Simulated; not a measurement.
# CoCl2, r2SCAN +U: a self-consistent calculation at fixed positions

Program: an electronic-structure code (development build), plane waves with its own PAW datasets. The cell matches entry 1011293 of the Crystallography Open Database, at 0.968 times its volume per atom.

## Input

Lengths are in Å, energies in eV and positions fractional. Keys for the starting density, mixing and convergence are left out.

```yaml
crystal:
  lattice:
    - [6.09423538, 0.0, 0.0]
    - [5.08600547, 3.35741914, 0.0]
    - [5.08600547, 1.52732817, 2.98991498]
  atoms:
    - { symbol: Co, position: [0.0, 0.0, 0.0] }
    - { symbol: Cl, position: [0.25, 0.25, 0.25] }
    - { symbol: Cl, position: [0.75, 0.75, 0.75] }
kpoints:
  mp_grid: { grid: [6, 6, 6], shift: [0.0, 0.0, 0.0] }
magnetization:
  spin_polarized: false
scf:
  occupations: { method: fermi_dirac }
  lower_state_search: "off"
hamiltonian:
  pseudopotentials: { kind: paw }
  xc: r2scan
  hubbard:
    projectors: all-electron-ortho-atomic
    sites: [{ species: Co, l: d, u_eff: 1.73 }]
basis:
  ecutwfc: 500
```

## Result

- Free energy: -7299.1354 eV per cell, -2433.0451 eV per atom (its zero depends on the PAW datasets)
- Energy extrapolated to zero smearing: -7299.0429 eV per cell
- Valence electrons: 31
- k-points at the start of the run: 32
- Spin: not polarised

Electrons near each atom are the smooth valence density's integral over a sphere (radii in Å: Co 1.39, Cl 1.28). The spheres may overlap, only waves up to 11 Å⁻¹ are summed, and the values aren't ionic charges.

| Atom | Electrons |
|---|---|
| Co 1 | 16.18 |
| Cl 2 | 6.20 |
| Cl 3 | 6.20 |

Eigenvalues of the Hubbard occupation matrices (for one spin):

- Co 1 3d: 0.42 0.42 0.99 0.99 0.99

Long-wave Fourier components of the smooth valence density, as its integral over the cell times exp(-iG·r), in electrons:

| h k l | d, Å | Re | Im |
|---|---|---|---|
| 1 1 1 | 5.748 | 15.3 | 0.00 |
| 0 0 1 | 2.990 | 12.5 | 0.00 |
| 0 1 0 | 2.990 | 12.5 | 0.00 |
| 1 0 0 | 2.990 | 12.5 | 0.00 |
| 2 2 2 | 2.874 | 5.74 | 0.00 |
| 0 1 1 | 2.864 | 5.73 | 0.00 |
| 1 0 1 | 2.864 | 5.73 | 0.00 |
| 1 1 0 | 2.864 | 5.73 | 0.00 |
| 1 1 2 | 2.482 | 16.2 | 0.00 |
| 2 1 1 | 2.482 | 16.2 | 0.00 |
| 1 2 1 | 2.482 | 16.2 | 0.00 |
| 1 2 2 | 2.279 | 10.6 | 0.00 |
| 2 1 2 | 2.279 | 10.6 | 0.00 |
| 2 2 1 | 2.279 | 10.6 | 0.00 |

This state isn't known to be the ground state.
